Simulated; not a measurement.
# Na2Si2Al2, HSE06: a self-consistent calculation at fixed positions

Program: an electronic-structure code (development build), plane waves with its own PAW datasets. The cell is a known structure type with other elements put in, at an estimated volume. It was generated, and needn't be a real material.

## Input

Lengths are in Å, energies in eV and positions fractional. Keys for the starting density, mixing and convergence are left out.

```yaml
crystal:
  lattice:
    - [4.149034, 0.0, 0.0]
    - [0.0, 4.149034, 0.0]
    - [0.0, 0.0, 7.400307]
  atoms:
    - { symbol: Na, position: [0.25, 0.25, 0.618] }
    - { symbol: Na, position: [0.75, 0.75, 0.382] }
    - { symbol: Si, position: [0.25, 0.25, 0.217] }
    - { symbol: Si, position: [0.75, 0.75, 0.783] }
    - { symbol: Al, position: [0.75, 0.25, 0.0] }
    - { symbol: Al, position: [0.25, 0.75, 0.0] }
kpoints:
  mp_grid: { grid: [3, 3, 2], shift: [0, 0, 0] }
magnetization:
  spin_polarized: false
scf:
  occupations: { method: cold, width: 0.0477 }
hamiltonian:
  pseudopotentials: { kind: paw }
  xc: hse06
basis:
  ecutwfc: 420
```

## Result

The hybrid ran on the mesh above. Its free energy and density were then corrected to a 4×4×3 mesh, by adding the change that a PBE run showed between the two meshes.

- Free energy: -5321.7763 eV per cell, -886.9627 eV per atom (its zero depends on the PAW datasets)
- Valence electrons: 32
- k-points at the start of the run: 6
- Spin: not polarised

Electrons near each atom are the smooth valence density's integral over a sphere (radii in Å: Na 1.40, Si 1.40, Al 1.40). The spheres may overlap, only waves up to 11 Å⁻¹ are summed, and the values aren't ionic charges.

| Atom | Electrons |
|---|---|
| Na 1 | 8.26 |
| Na 2 | 8.26 |
| Si 3 | 3.29 |
| Si 4 | 3.29 |
| Al 5 | 2.07 |
| Al 6 | 2.07 |

Long-wave Fourier components of the smooth valence density, as its integral over the cell times exp(-iG·r), in electrons:

| h k l | d, Å | Re | Im |
|---|---|---|---|
| 0 0 1 | 7.400 | -6.35 | 0.00 |
| 0 0 2 | 3.700 | -0.14 | 0.00 |
| 0 1 1 | 3.619 | 6.17 | 0.00 |
| 0 1 -1 | 3.619 | -6.17 | 0.00 |
| 1 0 1 | 3.619 | 6.17 | 0.00 |
| 1 0 -1 | 3.619 | -6.17 | 0.00 |
| 1 1 0 | 2.934 | -14.4 | 0.00 |
| 1 -1 0 | 2.934 | 14.4 | 0.00 |
| 0 1 2 | 2.761 | -13.5 | 0.00 |
| 0 1 -2 | 2.761 | 13.5 | 0.00 |
| 1 0 2 | 2.761 | -13.5 | 0.00 |
| 1 0 -2 | 2.761 | 13.5 | 0.00 |
| 1 1 1 | 2.727 | 9.68 | 0.00 |
| 1 1 -1 | 2.727 | 9.68 | 0.00 |

This state isn't known to be the ground state.
